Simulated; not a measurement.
# RuIr2YbSi, PBE: a self-consistent calculation at fixed positions

Program: an electronic-structure code (development build), plane waves with its own PAW datasets. The cell is a crystal's, with a point defect. It was generated, and needn't be a real material.

## Input

Lengths are in Å, energies in eV and positions fractional. Keys for the starting density, mixing and convergence are left out.

```yaml
crystal:
  lattice:
    - [4.182116, 0.025557, -0.017757]
    - [0.025557, 4.220524, 0.015422]
    - [-0.017757, 0.015422, 4.160913]
  atoms:
    - { symbol: Ru, position: [0.009779, 0.486309, 0.474428] }
    - { symbol: Ir, position: [0.487186, 0.014463, 0.506241] }
    - { symbol: Ir, position: [0.488155, 0.485989, 0.033161] }
    - { symbol: Yb, position: [0.980758, 0.016749, 0.012949] }
    - { symbol: Si, position: [0.504478, 0.488899, 0.512489] }
kpoints:
  mp_grid: { grid: [4, 4, 4], shift: [0.5, 0.0, 0.5] }
magnetization:
  spin_polarized: false
scf:
  occupations: { method: fermi_dirac }
  lower_state_search: "off"
hamiltonian:
  pseudopotentials: { kind: paw }
  xc: pbe
basis:
  ecutwfc: 420
```

## Result

- Free energy: -44177.6991 eV per cell, -8835.5398 eV per atom (its zero depends on the PAW datasets)
- Energy extrapolated to zero smearing: -44177.5638 eV per cell
- Valence electrons: 78
- k-points at the start of the run: 32
- Spin: not polarised

Electrons near each atom are the smooth valence density's integral over a sphere (radii in Å: Ru 1.40, Ir 1.40, Yb 1.40, Si 1.40). The spheres may overlap, only waves up to 11 Å⁻¹ are summed, and the values aren't ionic charges.

| Atom | Electrons |
|---|---|
| Ru 1 | 15.73 |
| Ir 2 | 16.50 |
| Ir 3 | 16.57 |
| Yb 4 | 22.26 |
| Si 5 | 7.14 |

Long-wave Fourier components of the smooth valence density, as its integral over the cell times exp(-iG·r), in electrons:

| h k l | d, Å | Re | Im |
|---|---|---|---|
| 0 1 0 | 4.220 | 4.86 | -5.58 |
| 1 0 0 | 4.182 | 3.79 | -0.34 |
| 0 0 1 | 4.161 | 4.79 | -5.52 |
| 1 1 0 | 2.989 | 7.71 | 1.82 |
| 0 1 1 | 2.974 | 6.85 | 1.85 |
| 1 0 -1 | 2.962 | 8.03 | 3.86 |
| 1 -1 0 | 2.953 | 7.61 | 3.11 |
| 0 1 -1 | 2.952 | 7.66 | -3.30 |
| 1 0 1 | 2.937 | 7.87 | 1.33 |
| 1 1 -1 | 2.428 | 36.2 | 3.28 |
| 1 1 1 | 2.426 | 36.6 | -0.33 |
| 1 -1 -1 | 2.421 | 35.3 | 5.12 |
| 1 -1 1 | 2.395 | 35.9 | 1.51 |
| 0 2 0 | 2.110 | 30.9 | -1.54 |

This state isn't known to be the ground state.
